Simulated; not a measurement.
# PdI2Cs2Br4, PBE: a self-consistent calculation at fixed positions

Program: an electronic-structure code (development build), plane waves with its own PAW datasets. The cell is a slab in vacuum. It was generated, and needn't be a real material.

## Input

Lengths are in Å, energies in eV and positions fractional. Keys for the starting density, mixing and convergence are left out.

```yaml
crystal:
  lattice:
    - [7.162473, 0.0, 0.0]
    - [-2.89936, 7.080669, 0.0]
    - [0.0, 0.0, 21.90456242]
  atoms:
    - { symbol: Pd, position: [0.597529, 0.450488, 0.62123737] }
    - { symbol: I, position: [0.257172, 0.749209, 0.42662054] }
    - { symbol: I, position: [0.37229, 0.586717, 0.49718169] }
    - { symbol: Cs, position: [0.941864, 0.088139, 0.54690744] }
    - { symbol: Cs, position: [0.686195, 0.342004, 0.39746011] }
    - { symbol: Br, position: [0.169384, 0.22996, 0.39826302] }
    - { symbol: Br, position: [0.722879, 0.848311, 0.37876263] }
    - { symbol: Br, position: [0.508731, 0.123171, 0.54759481] }
    - { symbol: Br, position: [0.931465, 0.565865, 0.55144455] }
kpoints:
  mp_grid: { grid: [3, 3, 1], shift: [0.5, 0.5, 0.0] }
magnetization:
  spin_polarized: false
scf:
  occupations: { method: fermi_dirac }
hamiltonian:
  pseudopotentials: { kind: paw }
  xc: pbe
basis:
  ecutwfc: 420
```

## Result

- Free energy: -44475.6618 eV per cell, -4941.7402 eV per atom (its zero depends on the PAW datasets)
- Energy extrapolated to zero smearing: -44475.5126 eV per cell
- Valence electrons: 98
- k-points at the start of the run: 5
- Spin: not polarised

Electrons near each atom are the smooth valence density's integral over a sphere (radii in Å: Pd 1.40, I 1.40, Cs 1.40, Br 1.40). The spheres may overlap, only waves up to 11 Å⁻¹ are summed, and the values aren't ionic charges.

| Atom | Electrons |
|---|---|
| Pd 1 | 16.90 |
| I 2 | 15.25 |
| I 3 | 15.26 |
| Cs 4 | 6.69 |
| Cs 5 | 6.68 |
| Br 6 | 5.99 |
| Br 7 | 5.95 |
| Br 8 | 6.02 |
| Br 9 | 6.00 |

Long-wave Fourier components of the smooth valence density, as its integral over the cell times exp(-iG·r), in electrons:

| h k l | d, Å | Re | Im |
|---|---|---|---|
| 0 0 1 | 21.905 | -83.8 | -2.93 |
| 0 0 2 | 10.952 | 48.8 | 4.73 |
| 0 0 3 | 7.301 | -10.5 | -4.96 |
| 0 1 0 | 7.081 | -23.4 | 5.49 |
| 0 1 1 | 6.737 | 27.6 | -16.3 |
| 0 1 -1 | 6.737 | 11.4 | 3.32 |
| 1 0 0 | 6.628 | -19.3 | -4.09 |
| 1 0 1 | 6.344 | 5.41 | 0.91 |
| 1 0 -1 | 6.344 | 25.6 | 13.5 |
| 1 -1 0 | 6.136 | -0.14 | 0.16 |
| 0 1 2 | 5.946 | -23.5 | 21.7 |
| 0 1 -2 | 5.946 | 3.38 | -4.21 |
| 1 -1 1 | 5.909 | 13.7 | 4.42 |
| 1 -1 -1 | 5.909 | -8.80 | -10.9 |

This state isn't known to be the ground state.
